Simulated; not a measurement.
# Ca2Ni2F8O4, revPBE: a self-consistent calculation at fixed positions

Program: an electronic-structure code (development build), plane waves with its own PAW datasets. The cell is a known structure type with other elements put in, at an estimated volume. It was generated, and needn't be a real material.

## Input

Lengths are in Å, energies in eV and positions fractional. Keys for the starting density, mixing and convergence are left out.

```yaml
crystal:
  lattice:
    - [4.83049991, 0.0, 0.0]
    - [-2.28516883, 6.25467637, 0.0]
    - [-0.57808554, -1.6122621, 6.60485794]
  atoms:
    - { symbol: Ca, position: [0.3562, 0.3876, 0.2225] }
    - { symbol: Ca, position: [0.6438, 0.6124, 0.7775] }
    - { symbol: Ni, position: [0.9945, 0.8281, 0.3384] }
    - { symbol: Ni, position: [0.0055, 0.1719, 0.6616] }
    - { symbol: F, position: [0.2315, 0.6851, 0.2942] }
    - { symbol: F, position: [0.7685, 0.3149, 0.7058] }
    - { symbol: F, position: [0.1998, 0.0205, 0.208] }
    - { symbol: F, position: [0.8002, 0.9795, 0.792] }
    - { symbol: F, position: [0.7342, 0.6746, 0.1146] }
    - { symbol: F, position: [0.2658, 0.3254, 0.8854] }
    - { symbol: F, position: [0.2343, 0.3701, 0.5394] }
    - { symbol: F, position: [0.7657, 0.6299, 0.4606] }
    - { symbol: O, position: [0.7835, 0.2524, 0.1499] }
    - { symbol: O, position: [0.2165, 0.7476, 0.8501] }
    - { symbol: O, position: [0.2202, 0.9948, 0.5884] }
    - { symbol: O, position: [0.7798, 0.0052, 0.4116] }
kpoints:
  mp_grid: { grid: [4, 3, 3], shift: [0.5, 0.0, 0.5] }
magnetization:
  spin_polarized: false
scf:
  occupations: { method: fermi_dirac }
  lower_state_search: "off"
hamiltonian:
  pseudopotentials: { kind: paw }
  xc: revpbe
basis:
  ecutwfc: 420
```

## Result

- Free energy: -24072.3454 eV per cell, -1504.5216 eV per atom (its zero depends on the PAW datasets)
- Energy extrapolated to zero smearing: -24072.0714 eV per cell
- Valence electrons: 136
- k-points at the start of the run: 18
- Spin: not polarised

Electrons near each atom are the smooth valence density's integral over a sphere (radii in Å: Ca 1.40, Ni 1.38, F 0.96, O 0.95). The spheres may overlap, only waves up to 11 Å⁻¹ are summed, and the values aren't ionic charges.

| Atom | Electrons |
|---|---|
| Ca 1 | 8.54 |
| Ca 2 | 8.54 |
| Ni 3 | 19.76 |
| Ni 4 | 19.76 |
| F 5 | 6.75 |
| F 6 | 6.75 |
| F 7 | 6.70 |
| F 8 | 6.70 |
| F 9 | 6.77 |
| F 10 | 6.77 |
| F 11 | 6.75 |
| F 12 | 6.75 |
| O 13 | 5.22 |
| O 14 | 5.22 |
| O 15 | 5.44 |
| O 16 | 5.44 |

Long-wave Fourier components of the smooth valence density, as its integral over the cell times exp(-iG·r), in electrons:

| h k l | d, Å | Re | Im |
|---|---|---|---|
| 0 0 1 | 6.605 | -20.5 | 0.00 |
| 0 1 0 | 6.076 | 6.72 | 0.00 |
| 0 1 -1 | 5.117 | -34.8 | 0.00 |
| 1 0 0 | 4.476 | 31.1 | 0.00 |
| 1 -1 0 | 4.474 | 34.2 | 0.00 |
| 1 0 -1 | 4.024 | -10.4 | 0.00 |
| 0 1 1 | 4.022 | 14.5 | 0.00 |
| 1 -1 1 | 3.723 | -31.4 | 0.00 |
| 1 -1 -1 | 3.686 | 17.1 | 0.00 |
| 1 0 1 | 3.452 | -25.8 | 0.00 |
| 0 0 2 | 3.302 | -30.4 | 0.00 |
| 0 1 -2 | 3.242 | 26.5 | 0.00 |
| 1 1 0 | 3.100 | 15.4 | 0.00 |
| 1 1 -1 | 3.100 | -27.5 | 0.00 |

This state isn't known to be the ground state.
